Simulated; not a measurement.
# Hg2P2O10, RPBE: a self-consistent calculation at fixed positions

Program: an electronic-structure code (development build), plane waves with its own PAW datasets. The cell is a slab in vacuum. It was generated, and needn't be a real material.

## Input

Lengths are in Å, energies in eV and positions fractional. Keys for the starting density, mixing and convergence are left out.

```yaml
crystal:
  lattice:
    - [4.418489, 0.0, 0.0]
    - [0.098881, 7.735302, 0.0]
    - [0.0, 0.0, 12.192374]
  atoms:
    - { symbol: Hg, position: [0.038062, 0.178244, 0.0393] }
    - { symbol: Hg, position: [0.524832, 0.832075, 0.229647] }
    - { symbol: P, position: [0.530726, 0.270996, 0.224262] }
    - { symbol: P, position: [0.030795, 0.731808, 0.039451] }
    - { symbol: O, position: [0.349337, 0.164001, 0.28845] }
    - { symbol: O, position: [0.821669, 0.900929, 0.349423] }
    - { symbol: O, position: [0.681994, 0.111404, 0.148727] }
    - { symbol: O, position: [0.190861, 0.885369, 0.103338] }
    - { symbol: O, position: [0.734021, 0.390667, 0.301256] }
    - { symbol: O, position: [0.826738, 0.62505, 0.10604] }
    - { symbol: O, position: [0.30136, 0.410416, 0.154339] }
    - { symbol: O, position: [0.225385, 0.644097, 0.341365] }
    - { symbol: O, position: [0.53854, 0.516003, 0.035626] }
    - { symbol: O, position: [0.012307, 0.517705, 0.219606] }
kpoints:
  mp_grid: { grid: [4, 3, 1], shift: [0.5, 0.5, 0.0] }
magnetization:
  spin_polarized: false
scf:
  occupations: { method: fermi_dirac, width: 0.061 }
  lower_state_search: "off"
hamiltonian:
  pseudopotentials: { kind: paw }
  xc: rpbe
basis:
  ecutwfc: 420
```

## Result

- Free energy: -34838.2279 eV per cell, -2488.4448 eV per atom (its zero depends on the PAW datasets)
- Energy extrapolated to zero smearing: -34838.1389 eV per cell
- Valence electrons: 110
- k-points at the start of the run: 6
- Spin: not polarised

Electrons near each atom are the smooth valence density's integral over a sphere (radii in Å: Hg 1.40, P 1.39, O 0.95). The spheres may overlap, only waves up to 11 Å⁻¹ are summed, and the values aren't ionic charges.

| Atom | Electrons |
|---|---|
| Hg 1 | 18.42 |
| Hg 2 | 18.56 |
| P 3 | 8.95 |
| P 4 | 6.84 |
| O 5 | 5.94 |
| O 6 | 5.29 |
| O 7 | 5.69 |
| O 8 | 5.77 |
| O 9 | 5.61 |
| O 10 | 5.84 |
| O 11 | 5.59 |
| O 12 | 5.17 |
| O 13 | 5.28 |
| O 14 | 5.23 |

Long-wave Fourier components of the smooth valence density, as its integral over the cell times exp(-iG·r), in electrons:

| h k l | d, Å | Re | Im |
|---|---|---|---|
| 0 0 1 | 12.192 | 39.2 | -74.5 |
| 0 1 0 | 7.735 | 4.23 | 1.08 |
| 0 1 1 | 6.532 | 8.46 | -12.2 |
| 0 1 -1 | 6.532 | -5.25 | -6.83 |
| 0 0 2 | 6.096 | -15.9 | -24.8 |
| 0 1 2 | 4.788 | -4.04 | -14.1 |
| 0 1 -2 | 4.788 | 3.79 | -11.9 |
| 1 0 0 | 4.418 | -0.18 | -0.42 |
| 1 0 1 | 4.154 | 12.7 | 7.54 |
| 1 0 -1 | 4.154 | 9.38 | -14.2 |
| 0 0 3 | 4.064 | 11.4 | -2.45 |
| 0 2 0 | 3.868 | -9.34 | -1.11 |
| 1 1 0 | 3.858 | -4.18 | -10.7 |
| 1 -1 0 | 3.816 | 1.92 | 11.3 |

This state isn't known to be the ground state.
